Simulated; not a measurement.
# Y2C2I2, r2SCAN +U: a self-consistent calculation at fixed positions

Program: an electronic-structure code (development build), plane waves with its own PAW datasets. The cell matches entry 8103927 of the Crystallography Open Database, at 0.989 times its volume per atom.

## Input

Lengths are in Å, energies in eV and positions fractional. Keys for the starting density, mixing and convergence are left out.

```yaml
crystal:
  lattice:
    - [0.0, 3.851089, 0.0]
    - [3.573165, -1.925545, 0.0]
    - [0.539202, 0.0, -10.357816]
  atoms:
    - { symbol: "Y", position: [0.147, 0.294, 0.864] }
    - { symbol: "Y", position: [0.853, 0.706, 0.136] }
    - { symbol: C, position: [0.42366, 0.84732, 0.9694] }
    - { symbol: C, position: [0.57634, 0.15268, 0.0306] }
    - { symbol: I, position: [0.1707, 0.3414, 0.3324] }
    - { symbol: I, position: [0.8293, 0.6586, 0.6676] }
kpoints:
  mp_grid: { grid: [5, 5, 2], shift: [0.0, 0.5, 0.5] }
magnetization:
  spin_polarized: false
scf:
  occupations: { method: cold, width: 0.1284 }
  lower_state_search: "off"
hamiltonian:
  pseudopotentials: { kind: paw }
  xc: r2scan
  hubbard:
    projectors: all-electron-ortho-atomic
    sites: [{ species: C, l: p, u_eff: 3.67 }]
basis:
  ecutwfc: 500
```

## Result

- Free energy: -23279.6166 eV per cell, -3879.9361 eV per atom (its zero depends on the PAW datasets)
- Energy extrapolated to zero smearing: -23279.6164 eV per cell
- Valence electrons: 64
- k-points at the start of the run: 15
- Spin: not polarised

Electrons near each atom are the smooth valence density's integral over a sphere (radii in Å: Y 1.40, C 1.06, I 1.40). The spheres may overlap, only waves up to 11 Å⁻¹ are summed, and the values aren't ionic charges.

| Atom | Electrons |
|---|---|
| Y 1 | 8.94 |
| Y 2 | 8.94 |
| C 3 | 4.33 |
| C 4 | 4.33 |
| I 5 | 15.19 |
| I 6 | 15.19 |

Eigenvalues of the Hubbard occupation matrices (for one spin):

- C 3 2p: 0.48 0.52 0.63
- C 4 2p: 0.48 0.52 0.63

Long-wave Fourier components of the smooth valence density, as its integral over the cell times exp(-iG·r), in electrons:

| h k l | d, Å | Re | Im |
|---|---|---|---|
| 0 0 1 | 10.358 | 4.85 | 0.00 |
| 0 0 2 | 5.179 | -10.2 | 0.00 |
| 0 1 0 | 3.568 | -13.0 | 0.00 |
| 0 0 3 | 3.453 | 17.1 | 0.00 |
| 0 1 1 | 3.429 | -1.95 | 0.00 |
| 1 0 0 | 3.389 | 13.1 | 0.00 |
| 1 -1 0 | 3.389 | 13.1 | 0.00 |
| 0 1 -1 | 3.321 | 15.2 | 0.00 |
| 1 0 1 | 3.245 | -14.2 | 0.00 |
| 1 -1 -1 | 3.245 | -14.2 | 0.00 |
| 1 -1 1 | 3.198 | 4.03 | 0.00 |
| 1 0 -1 | 3.198 | 4.03 | 0.00 |
| 0 1 2 | 3.013 | 31.4 | 0.00 |
| 0 1 -2 | 2.869 | -13.9 | 0.00 |

This state isn't known to be the ground state.
